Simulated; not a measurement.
# GaPd, r2SCAN: a self-consistent calculation at fixed positions

Program: an electronic-structure code (development build), plane waves with its own PAW datasets. The cell is a crystal's, with a point defect. It was generated, and needn't be a real material.

## Input

Lengths are in Å, energies in eV and positions fractional. Keys for the starting density, mixing and convergence are left out.

```yaml
crystal:
  lattice:
    - [2.971542, -0.013991, 0.000399]
    - [-0.013991, 3.006846, 0.036371]
    - [0.000399, 0.036371, 2.955044]
  atoms:
    - { symbol: Ga, position: [0.006764, 0.072559, 0.921251] }
    - { symbol: Pd, position: [0.48362, 0.495302, 0.470155] }
kpoints:
  mp_grid: { grid: [6, 6, 6], shift: [0.5, 0.5, 0.5] }
magnetization:
  spin_polarized: false
scf:
  occupations: { method: fermi_dirac }
  lower_state_search: "off"
hamiltonian:
  pseudopotentials: { kind: paw }
  xc: r2scan
basis:
  ecutwfc: 500
```

## Result

- Free energy: -10776.7217 eV per cell, -5388.3608 eV per atom (its zero depends on the PAW datasets)
- Energy extrapolated to zero smearing: -10776.7131 eV per cell
- Valence electrons: 31
- k-points at the start of the run: 108
- Spin: not polarised

Electrons near each atom are the smooth valence density's integral over a sphere (radii in Å: Ga 1.40, Pd 1.40). The spheres may overlap, only waves up to 11 Å⁻¹ are summed, and the values aren't ionic charges.

| Atom | Electrons |
|---|---|
| Ga 1 | 12.60 |
| Pd 2 | 17.74 |

Long-wave Fourier components of the smooth valence density, as the integral over the cell of the density times exp(-iG·r), in electrons:

| h k l | d, Å | Re | Im |
|---|---|---|---|
| 0 1 0 | 3.006 | -3.55 | -4.40 |
| 1 0 0 | 2.971 | -2.52 | -1.59 |
| 0 0 1 | 2.954 | -3.43 | 2.16 |
| 0 1 1 | 2.133 | 15.2 | 2.03 |
| 1 -1 0 | 2.123 | 14.7 | 3.50 |
| 1 1 0 | 2.103 | 14.2 | -2.38 |
| 1 0 1 | 2.095 | 14.0 | 5.40 |
| 1 0 -1 | 2.095 | 14.0 | -4.34 |
| 0 1 -1 | 2.082 | 11.9 | -7.02 |
| 1 -1 -1 | 1.738 | 0.37 | 0.16 |
| 1 1 1 | 1.728 | 0.68 | -1.84 |
| 1 -1 1 | 1.710 | -1.72 | 3.35 |
| 1 1 -1 | 1.700 | -2.27 | -4.77 |
| 0 2 0 | 1.503 | 7.53 | -4.02 |

This state isn't known to be the ground state.
